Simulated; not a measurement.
# CRh6As4, PBE: a self-consistent calculation at fixed positions

Program: an electronic-structure code (development build), plane waves with its own PAW datasets. The cell is a known structure type with other elements put in, then strained and with its atoms displaced. It was generated, and needn't be a real material.

## Input

Lengths are in Å, energies in eV and positions fractional. Keys for the starting density, mixing and convergence are left out.

```yaml
crystal:
  lattice:
    - [3.370777, 5.969793, 0.098963]
    - [-3.533215, 6.063576, 0.095072]
    - [0.001933, 0.055651, 3.610025]
  atoms:
    - { symbol: C, position: [0.984517, 0.014287, 0.020363] }
    - { symbol: Rh, position: [0.556314, 0.915289, 0.941599] }
    - { symbol: Rh, position: [0.936681, 0.530365, 0.969402] }
    - { symbol: Rh, position: [0.53649, 0.542487, 0.001932] }
    - { symbol: Rh, position: [0.219535, 0.620662, 0.550823] }
    - { symbol: Rh, position: [0.599066, 0.164215, 0.480872] }
    - { symbol: Rh, position: [0.174798, 0.206236, 0.483349] }
    - { symbol: As, position: [0.359912, 0.34587, 0.99199] }
    - { symbol: As, position: [0.797204, 0.39238, 0.532954] }
    - { symbol: As, position: [0.356734, 0.836071, 0.536478] }
    - { symbol: As, position: [0.834142, 0.781902, 0.486755] }
kpoints:
  mp_grid: { grid: [3, 3, 5], shift: [0.5, 0.0, 0.5] }
magnetization:
  spin_polarized: false
scf:
  occupations: { method: fermi_dirac }
  lower_state_search: "off"
hamiltonian:
  pseudopotentials: { kind: paw }
  xc: pbe
basis:
  ecutwfc: 420
```

## Result

- Free energy: -58087.5958 eV per cell, -5280.6905 eV per atom (its zero depends on the PAW datasets)
- Energy extrapolated to zero smearing: -58087.5020 eV per cell
- Valence electrons: 166
- k-points at the start of the run: 23
- Spin: not polarised

Electrons near each atom are the smooth valence density's integral over a sphere (radii in Å: C 1.06, Rh 1.40, As 1.40). The spheres may overlap, only waves up to 11 Å⁻¹ are summed, and the values aren't ionic charges.

| Atom | Electrons |
|---|---|
| C 1 | 3.04 |
| Rh 2 | 16.83 |
| Rh 3 | 16.89 |
| Rh 4 | 16.96 |
| Rh 5 | 16.94 |
| Rh 6 | 16.75 |
| Rh 7 | 16.67 |
| As 8 | 15.11 |
| As 9 | 14.84 |
| As 10 | 15.01 |
| As 11 | 14.94 |

Long-wave Fourier components of the smooth valence density, as its integral over the cell times exp(-iG·r), in electrons:

| h k l | d, Å | Re | Im |
|---|---|---|---|
| 0 1 0 | 6.058 | -20.4 | 2.28 |
| 1 1 0 | 6.013 | -18.4 | 1.36 |
| 1 0 0 | 5.917 | -20.0 | -1.04 |
| 0 0 1 | 3.609 | -19.3 | 11.9 |
| 1 2 0 | 3.508 | -11.5 | 2.45 |
| 1 -1 0 | 3.451 | -10.5 | -1.13 |
| 2 1 0 | 3.426 | -12.1 | -13.5 |
| 1 1 1 | 3.138 | -6.80 | -1.69 |
| 0 1 1 | 3.120 | -22.9 | -1.21 |
| 1 0 1 | 3.104 | -12.7 | 3.38 |
| 0 1 -1 | 3.081 | -9.78 | 5.25 |
| 1 0 -1 | 3.058 | -16.4 | 7.91 |
| 1 1 -1 | 3.052 | -12.4 | 1.85 |
| 0 2 0 | 3.029 | -2.46 | 5.59 |

This state isn't known to be the ground state.
